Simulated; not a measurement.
# Cu2Si2SrCl4Zn2, a composed functional: a self-consistent calculation at fixed positions

Program: an electronic-structure code (development build), plane waves with its own PAW datasets. The cell is a stack of two films. It was generated, and needn't be a real material.

## Input

Lengths are in Å, energies in eV and positions fractional. Keys for the starting density, mixing and convergence are left out.

```yaml
crystal:
  lattice:
    - [3.775802, 0.050346, 0.020121]
    - [-1.112245, -7.300729, 0.030605]
    - [0.045688, -0.044719, 8.740553]
  atoms:
    - { symbol: Cu, position: [0.82702, 0.110805, 0.079398] }
    - { symbol: Cu, position: [0.285095, 0.920052, 0.264419] }
    - { symbol: Si, position: [0.697547, 0.794318, 0.122323] }
    - { symbol: Si, position: [0.384484, 0.191962, 0.230661] }
    - { symbol: Sr, position: [0.053479, 0.483779, 0.186507] }
    - { symbol: Cl, position: [0.033161, 0.880754, 0.473147] }
    - { symbol: Cl, position: [0.536778, 0.031597, 0.743935] }
    - { symbol: Cl, position: [0.517596, 0.250318, 0.498826] }
    - { symbol: Cl, position: [0.000611, 0.411034, 0.76286] }
    - { symbol: Zn, position: [0.017785, 0.148663, 0.623878] }
    - { symbol: Zn, position: [0.509846, 0.307516, 0.888787] }
kpoints:
  mp_grid: { grid: [5, 3, 2], shift: [0.5, 0.0, 0.5] }
magnetization:
  spin_polarized: false
scf:
  occupations: { method: fermi_dirac, width: 0.0101 }
  lower_state_search: "off"
hamiltonian:
  pseudopotentials: { kind: paw }
  xc: { exchange: { rpbe: 0.77, slater: 0.23 }, correlation: pbe }
basis:
  ecutwfc: 420
```

## Result

- Free energy: -28863.3215 eV per cell, -2623.9383 eV per atom (its zero depends on the PAW datasets)
- Energy extrapolated to zero smearing: -28863.3202 eV per cell
- Valence electrons: 108
- k-points at the start of the run: 15
- Spin: not polarised

Electrons near each atom are the smooth valence density's integral over a sphere (radii in Å: Cu 1.40, Si 1.40, Sr 1.40, Cl 1.28, Zn 1.40). The spheres may overlap, only waves up to 11 Å⁻¹ are summed, and the values aren't ionic charges.

| Atom | Electrons |
|---|---|
| Cu 1 | 18.69 |
| Cu 2 | 19.26 |
| Si 3 | 3.21 |
| Si 4 | 3.83 |
| Sr 5 | 8.19 |
| Cl 6 | 6.39 |
| Cl 7 | 6.38 |
| Cl 8 | 6.40 |
| Cl 9 | 6.36 |
| Zn 10 | 11.80 |
| Zn 11 | 11.40 |

Long-wave Fourier components of the smooth valence density, as its integral over the cell times exp(-iG·r), in electrons:

| h k l | d, Å | Re | Im |
|---|---|---|---|
| 0 0 1 | 8.740 | 8.95 | -14.1 |
| 0 1 0 | 7.285 | 31.4 | -29.3 |
| 0 1 1 | 5.624 | 14.6 | -23.3 |
| 0 1 -1 | 5.568 | -22.5 | 4.83 |
| 0 0 2 | 4.370 | -12.2 | -16.6 |
| 0 1 2 | 3.764 | -10.3 | -23.6 |
| 0 1 -2 | 3.731 | 7.04 | 1.74 |
| 1 0 0 | 3.725 | 7.30 | -2.66 |
| 0 2 0 | 3.643 | 6.14 | 2.67 |
| 1 -1 0 | 3.562 | -13.7 | -2.13 |
| 1 0 1 | 3.442 | -15.3 | 11.7 |
| 1 0 -1 | 3.412 | 6.25 | 18.2 |
| 0 2 1 | 3.374 | 10.0 | -19.5 |
| 0 2 -1 | 3.350 | -3.96 | 6.40 |

This state isn't known to be the ground state.
